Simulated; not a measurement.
# Rh6As4Yb, LDA: a self-consistent calculation at fixed positions

Program: an electronic-structure code (development build), plane waves with its own PAW datasets. The cell is strained, with displaced atoms. It was generated, and needn't be a real material.

## Input

Lengths are in Å, energies in eV and positions fractional. Keys for the starting density, mixing and convergence are left out.

```yaml
crystal:
  lattice:
    - [7.396141, -0.143242, -0.062826]
    - [-3.822121, 6.441295, -0.133763]
    - [-0.032729, -0.099361, 3.812553]
  atoms:
    - { symbol: Rh, position: [0.204254, 0.815614, 0.521419] }
    - { symbol: Rh, position: [0.603127, 0.806589, 0.534613] }
    - { symbol: Rh, position: [0.220189, 0.42763, 0.479062] }
    - { symbol: As, position: [0.848288, 0.186322, 0.522578] }
    - { symbol: As, position: [0.382886, 0.227721, 0.486335] }
    - { symbol: As, position: [0.821081, 0.642925, 0.49816] }
    - { symbol: As, position: [0.330825, 0.707438, 0.002381] }
    - { symbol: Yb, position: [0.004383, 0.979138, 0.023167] }
    - { symbol: Rh, position: [0.53885, 0.460023, 0.9803] }
    - { symbol: Rh, position: [0.956675, 0.476081, 0.992083] }
    - { symbol: Rh, position: [0.512235, 0.045799, 0.994902] }
kpoints:
  mp_grid: { grid: [3, 3, 5], shift: [0.0, 0.0, 0.5] }
magnetization:
  spin_polarized: false
scf:
  occupations: { method: fermi_dirac }
  lower_state_search: "off"
hamiltonian:
  pseudopotentials: { kind: paw }
  xc: lda
basis:
  ecutwfc: 420
```

## Result

- Free energy: -70332.6293 eV per cell, -6393.8754 eV per atom (its zero depends on the PAW datasets)
- Energy extrapolated to zero smearing: -70332.4896 eV per cell
- Valence electrons: 186
- k-points at the start of the run: 23
- Spin: not polarised

Electrons near each atom are the smooth valence density's integral over a sphere (radii in Å: Rh 1.40, As 1.40, Yb 1.40). The spheres may overlap, only waves up to 11 Å⁻¹ are summed, and the values aren't ionic charges.

| Atom | Electrons |
|---|---|
| Rh 1 | 16.55 |
| Rh 2 | 16.41 |
| Rh 3 | 16.46 |
| As 4 | 14.27 |
| As 5 | 14.43 |
| As 6 | 14.35 |
| As 7 | 14.96 |
| Yb 8 | 22.12 |
| Rh 9 | 16.35 |
| Rh 10 | 16.29 |
| Rh 11 | 16.44 |

Long-wave Fourier components of the smooth valence density, as its integral over the cell times exp(-iG·r), in electrons:

| h k l | d, Å | Re | Im |
|---|---|---|---|
| 1 -1 0 | 6.503 | -1.75 | 1.37 |
| 0 1 0 | 6.359 | -0.83 | 11.7 |
| 1 0 0 | 6.284 | -1.53 | -9.64 |
| 0 0 1 | 3.808 | -4.02 | 3.02 |
| 1 -2 0 | 3.742 | 0.62 | 5.31 |
| 2 -1 0 | 3.696 | 1.49 | 7.05 |
| 1 1 0 | 3.616 | 4.33 | 2.62 |
| 0 1 -1 | 3.345 | 8.44 | 1.18 |
| 1 0 -1 | 3.319 | 5.15 | 5.31 |
| 1 -1 1 | 3.301 | -7.46 | -13.9 |
| 1 -1 -1 | 3.271 | -4.38 | -5.24 |
| 2 -2 0 | 3.252 | 11.7 | -22.1 |
| 1 0 1 | 3.198 | -2.71 | -2.75 |
| 0 1 1 | 3.194 | 2.75 | -0.02 |

This state isn't known to be the ground state.
